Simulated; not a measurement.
# Li2Ti2O4, BLYP +U: a self-consistent calculation at fixed positions

Program: an electronic-structure code (development build), plane waves with its own PAW datasets. The cell is a known structure type with other elements put in, at an estimated volume. It was generated, and needn't be a real material.

## Input

Lengths are in Å, energies in eV and positions fractional. Keys for the starting density, mixing and convergence are left out.

```yaml
crystal:
  lattice:
    - [1.3545886, 2.34621523, 0.0]
    - [-2.7091772, 4.69243045, 0.0]
    - [0.0, -1.56414315, 5.00019669]
  symmetry: { detect: false, time_reversal: true }
  atoms:
    - { symbol: Li, position: [0.0, 0.0, 0.0] }
    - { symbol: Li, position: [0.0, 0.5, 0.0] }
    - { symbol: Ti, position: [0.5, 0.25, 0.5], spin: 1.0 }
    - { symbol: Ti, position: [0.5, 0.75, 0.5], spin: 1.0 }
    - { symbol: O, position: [0.228, 0.114, 0.684] }
    - { symbol: O, position: [0.228, 0.614, 0.684] }
    - { symbol: O, position: [0.772, 0.386, 0.316] }
    - { symbol: O, position: [0.772, 0.886, 0.316] }
kpoints:
  mp_grid: { grid: [8, 4, 4], shift: [0.5, 0.5, 0.5] }
magnetization:
  spin_polarized: true
scf:
  occupations: { method: fermi_dirac }
  lower_state_search: "off"
hamiltonian:
  pseudopotentials: { kind: paw }
  xc: blyp
  hubbard:
    projectors: all-electron-ortho-atomic
    sites: [{ l: d, u_eff: 2.81, site: 2 }, { l: d, u_eff: 2.81, site: 3 }]
basis:
  ecutwfc: 420
```

## Result

- Free energy: -7697.8370 eV per cell, -962.2296 eV per atom (its zero depends on the PAW datasets)
- Energy extrapolated to zero smearing: -7697.8318 eV per cell
- Valence electrons: 54
- k-points at the start of the run: 64
- Spin: collinear
- Total spin moment of the cell: about 2.0 μB

Electrons near each atom are the smooth valence density's integral over a sphere (radii in Å: Li 1.40, Ti 1.40, O 0.95). The spheres may overlap, only waves up to 11 Å⁻¹ are summed, and the values aren't ionic charges. The spin moments are the program's own, from other spheres that don't overlap.

| Atom | Electrons | Spin moment, μB |
|---|---|---|
| Li 1 | 3.06 | 0.01 |
| Li 2 | 3.06 | 0.01 |
| Ti 3 | 14.13 | 0.58 |
| Ti 4 | 14.11 | 0.56 |
| O 5 | 6.07 | 0.02 |
| O 6 | 6.06 | 0.03 |
| O 7 | 6.07 | 0.02 |
| O 8 | 6.06 | 0.03 |

Long-wave Fourier components of the smooth valence density, as its integral over the cell times exp(-iG·r), in electrons:

| h k l | d, Å | Re | Im |
|---|---|---|---|
| 0 0 1 | 5.000 | -23.6 | 0.00 |
| 0 1 0 | 4.636 | 0.00 | 0.04 |
| 1 1 0 | 2.615 | 0.00 | 0.05 |
| 1 1 -1 | 2.615 | 0.00 | -0.05 |
| 0 0 2 | 2.500 | 4.98 | 0.00 |
| 1 0 0 | 2.318 | -6.49 | 0.00 |
| 0 2 0 | 2.318 | -6.43 | 0.00 |
| 1 2 -1 | 2.318 | -6.49 | 0.00 |
| 1 0 -1 | 2.239 | 0.71 | 0.00 |
| 0 2 -1 | 2.239 | 0.62 | 0.00 |
| 1 2 0 | 2.239 | 0.71 | 0.00 |
| 1 1 1 | 2.102 | 0.00 | -0.10 |
| 1 1 -2 | 2.102 | 0.00 | 0.10 |
| 0 1 2 | 2.071 | 0.00 | -0.07 |

This state isn't known to be the ground state.
